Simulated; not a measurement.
# TeCl2NH3, PBE: a self-consistent calculation at fixed positions

Program: an electronic-structure code (development build), plane waves with its own PAW datasets. The system is an isolated atom, molecule or cluster in a periodic box.

## Input

Lengths are in Å, energies in eV and positions fractional. Keys for the starting density, mixing and convergence are left out.

```yaml
crystal:
  lattice:
    - [12.711279, 0.0, 0.0]
    - [0.0, 10.732162, 0.0]
    - [0.0, 0.0, 12.934227]
  atoms:
    - { symbol: Te, position: [0.532585046, 0.572405678, 0.44619969] }
    - { symbol: Cl, position: [0.36101886, 0.534818491, 0.395094854] }
    - { symbol: Cl, position: [0.63898114, 0.435424536, 0.354795958] }
    - { symbol: "N", position: [0.540654225, 0.519157383, 0.598576094] }
    - { symbol: H, position: [0.519477522, 0.427594322, 0.607566171] }
    - { symbol: H, position: [0.616490055, 0.526948317, 0.626459989] }
    - { symbol: H, position: [0.49228992, 0.569356107, 0.645204042] }
kpoints:
  mp_grid: { grid: [1, 1, 1], shift: [0.0, 0.0, 0.0] }
magnetization:
  spin_polarized: false
scf:
  occupations: { method: fermi_dirac }
  lower_state_search: "off"
hamiltonian:
  pseudopotentials: { kind: paw }
  xc: pbe
basis:
  ecutwfc: 420
```

## Result

- Free energy: -9569.1507 eV per cell, -1367.0215 eV per atom (its zero depends on the PAW datasets)
- Energy extrapolated to zero smearing: -9569.0388 eV per cell
- Valence electrons: 38
- k-points at the start of the run: 1
- Spin: not polarised

Electrons near each atom are the smooth valence density's integral over a sphere (radii in Å: Te 1.40, Cl 1.28, N 1.02, H 0.66). The spheres may overlap, only waves up to 11 Å⁻¹ are summed, and the values aren't ionic charges.

| Atom | Electrons |
|---|---|
| Te 1 | 14.30 |
| Cl 2 | 6.24 |
| Cl 3 | 6.24 |
| N 4 | 5.55 |
| H 5 | 0.93 |
| H 6 | 0.92 |
| H 7 | 0.95 |

Long-wave Fourier components of the smooth valence density, as its integral over the cell times exp(-iG·r), in electrons:

| h k l | d, Å | Re | Im |
|---|---|---|---|
| 0 0 1 | 12.934 | -30.0 | -10.2 |
| 1 0 0 | 12.711 | -30.9 | 5.01 |
| 0 1 0 | 10.732 | -33.6 | 6.13 |
| 1 0 1 | 9.066 | 25.8 | 3.11 |
| 1 0 -1 | 9.066 | 24.2 | -9.82 |
| 0 1 1 | 8.259 | 26.9 | 2.53 |
| 0 1 -1 | 8.259 | 26.0 | -14.7 |
| 1 1 0 | 8.200 | 28.9 | -10.3 |
| 1 -1 0 | 8.200 | 25.7 | 2.00 |
| 1 1 1 | 6.926 | -24.0 | 1.43 |
| 1 1 -1 | 6.926 | -21.5 | 15.9 |
| 1 -1 1 | 6.926 | -21.0 | -6.66 |
| 1 -1 -1 | 6.926 | -21.8 | 0.40 |
| 0 0 2 | 6.467 | 12.3 | 14.0 |

This state isn't known to be the ground state.
